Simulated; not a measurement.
# Hg4Pd4, r2SCAN: a self-consistent calculation at fixed positions

Program: an electronic-structure code (development build), plane waves with its own PAW datasets. The cell is disordered. It was generated, and needn't be a real material.

## Input

Lengths are in Å, energies in eV and positions fractional. Keys for the starting density, mixing and convergence are left out.

```yaml
crystal:
  lattice:
    - [4.960789, -0.765213, 0.321367]
    - [0.291751, 5.29456, -2.043007]
    - [0.406628, -0.051055, 5.377098]
  atoms:
    - { symbol: Hg, position: [0.030359, 0.13912, 0.895989] }
    - { symbol: Hg, position: [0.526165, 0.025196, 0.823886] }
    - { symbol: Hg, position: [0.796288, 0.744348, 0.999289] }
    - { symbol: Hg, position: [0.502106, 0.63583, 0.385188] }
    - { symbol: Pd, position: [0.627527, 0.181732, 0.325251] }
    - { symbol: Pd, position: [0.119329, 0.232632, 0.417945] }
    - { symbol: Pd, position: [0.009197, 0.716102, 0.411961] }
    - { symbol: Pd, position: [0.289958, 0.594233, 0.85339] }
kpoints:
  mp_grid: { grid: [4, 4, 4], shift: [0.0, 0.5, 0.0] }
magnetization:
  spin_polarized: false
scf:
  occupations: { method: methfessel_paxton, width: 0.0389 }
  lower_state_search: "off"
hamiltonian:
  pseudopotentials: { kind: paw }
  xc: r2scan
basis:
  ecutwfc: 500
```

## Result

- Free energy: -83251.7922 eV per cell, -10406.4740 eV per atom (its zero depends on the PAW datasets)
- Energy extrapolated to zero smearing: -83251.7921 eV per cell
- Valence electrons: 152
- k-points at the start of the run: 32
- Spin: not polarised

Electrons near each atom are the smooth valence density's integral over a sphere (radii in Å: Hg 1.40, Pd 1.40). The spheres may overlap, only waves up to 11 Å⁻¹ are summed, and the values aren't ionic charges.

| Atom | Electrons |
|---|---|
| Hg 1 | 18.87 |
| Hg 2 | 18.92 |
| Hg 3 | 18.91 |
| Hg 4 | 18.96 |
| Pd 5 | 17.47 |
| Pd 6 | 17.38 |
| Pd 7 | 17.39 |
| Pd 8 | 17.39 |

Long-wave Fourier components of the smooth valence density, as its integral over the cell times exp(-iG·r), in electrons:

| h k l | d, Å | Re | Im |
|---|---|---|---|
| 0 1 0 | 5.282 | 7.79 | 8.28 |
| 0 0 1 | 4.996 | 0.74 | -2.98 |
| 1 0 0 | 4.969 | 0.10 | 0.57 |
| 0 1 -1 | 4.511 | 14.1 | -5.27 |
| 1 -1 0 | 3.750 | 9.58 | 19.5 |
| 1 0 1 | 3.726 | 15.9 | 8.23 |
| 1 -1 1 | 3.630 | -8.86 | -0.21 |
| 1 1 0 | 3.501 | -6.29 | 8.25 |
| 1 0 -1 | 3.350 | -10.9 | 9.17 |
| 0 1 1 | 3.120 | 10.2 | 16.5 |
| 1 1 -1 | 3.110 | -9.72 | 6.42 |
| 0 2 -1 | 2.774 | 16.6 | -29.2 |
| 1 1 1 | 2.674 | -5.22 | -2.85 |
| 0 1 -2 | 2.648 | -9.72 | 11.7 |

This state isn't known to be the ground state.
